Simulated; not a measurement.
# LuBi2N4Br, PBE: a self-consistent calculation at fixed positions

Program: an electronic-structure code (development build), plane waves with its own PAW datasets. The cell is a known structure type with other elements put in, at an estimated volume. It was generated, and needn't be a real material.

## Input

Lengths are in Å, energies in eV and positions fractional. Keys for the starting density, mixing and convergence are left out.

```yaml
crystal:
  lattice:
    - [3.862144, 0.0, 0.0]
    - [0.0, 3.862144, 0.0]
    - [0.0, 0.0, 9.170681]
  atoms:
    - { symbol: Lu, position: [0.0, 0.0, 0.0] }
    - { symbol: Bi, position: [0.5, 0.5, 0.7293] }
    - { symbol: Bi, position: [0.5, 0.5, 0.2707] }
    - { symbol: "N", position: [0.5, 0.0, 0.854] }
    - { symbol: "N", position: [0.0, 0.5, 0.854] }
    - { symbol: "N", position: [0.5, 0.0, 0.146] }
    - { symbol: "N", position: [0.0, 0.5, 0.146] }
    - { symbol: Br, position: [0.0, 0.0, 0.5] }
kpoints:
  mp_grid: { grid: [5, 5, 2], shift: [0.0, 0.0, 0.0] }
magnetization:
  spin_polarized: false
scf:
  occupations: { method: cold, width: 0.0224 }
  lower_state_search: "off"
hamiltonian:
  pseudopotentials: { kind: paw }
  xc: pbe
basis:
  ecutwfc: 420
```

## Result

- Free energy: -43841.9739 eV per cell, -5480.2467 eV per atom (its zero depends on the PAW datasets)
- Energy extrapolated to zero smearing: -43841.9737 eV per cell
- Valence electrons: 82
- k-points at the start of the run: 12
- Spin: not polarised

Electrons near each atom are the smooth valence density's integral over a sphere (radii in Å: Lu 1.40, Bi 1.40, N 1.02, Br 1.40). The spheres may overlap, only waves up to 11 Å⁻¹ are summed, and the values aren't ionic charges.

| Atom | Electrons |
|---|---|
| Lu 1 | 23.14 |
| Bi 2 | 12.87 |
| Bi 3 | 12.87 |
| N 4 | 4.73 |
| N 5 | 4.73 |
| N 6 | 4.73 |
| N 7 | 4.73 |
| Br 8 | 6.06 |

Long-wave Fourier components of the smooth valence density, as its integral over the cell times exp(-iG·r), in electrons:

| h k l | d, Å | Re | Im |
|---|---|---|---|
| 0 0 1 | 9.171 | 25.5 | 0.00 |
| 0 0 2 | 4.585 | 0.04 | 0.00 |
| 0 1 0 | 3.862 | 4.15 | 0.00 |
| 1 0 0 | 3.862 | 4.15 | 0.00 |
| 0 1 1 | 3.559 | 17.5 | 0.00 |
| 0 1 -1 | 3.559 | 17.5 | 0.00 |
| 1 0 1 | 3.559 | 17.5 | 0.00 |
| 1 0 -1 | 3.559 | 17.5 | 0.00 |
| 0 0 3 | 3.057 | 7.73 | 0.00 |
| 0 1 2 | 2.954 | 34.8 | 0.00 |
| 0 1 -2 | 2.954 | 34.8 | 0.00 |
| 1 0 2 | 2.954 | 34.8 | 0.00 |
| 1 0 -2 | 2.954 | 34.8 | 0.00 |
| 1 1 0 | 2.731 | 20.2 | 0.00 |

This state isn't known to be the ground state.
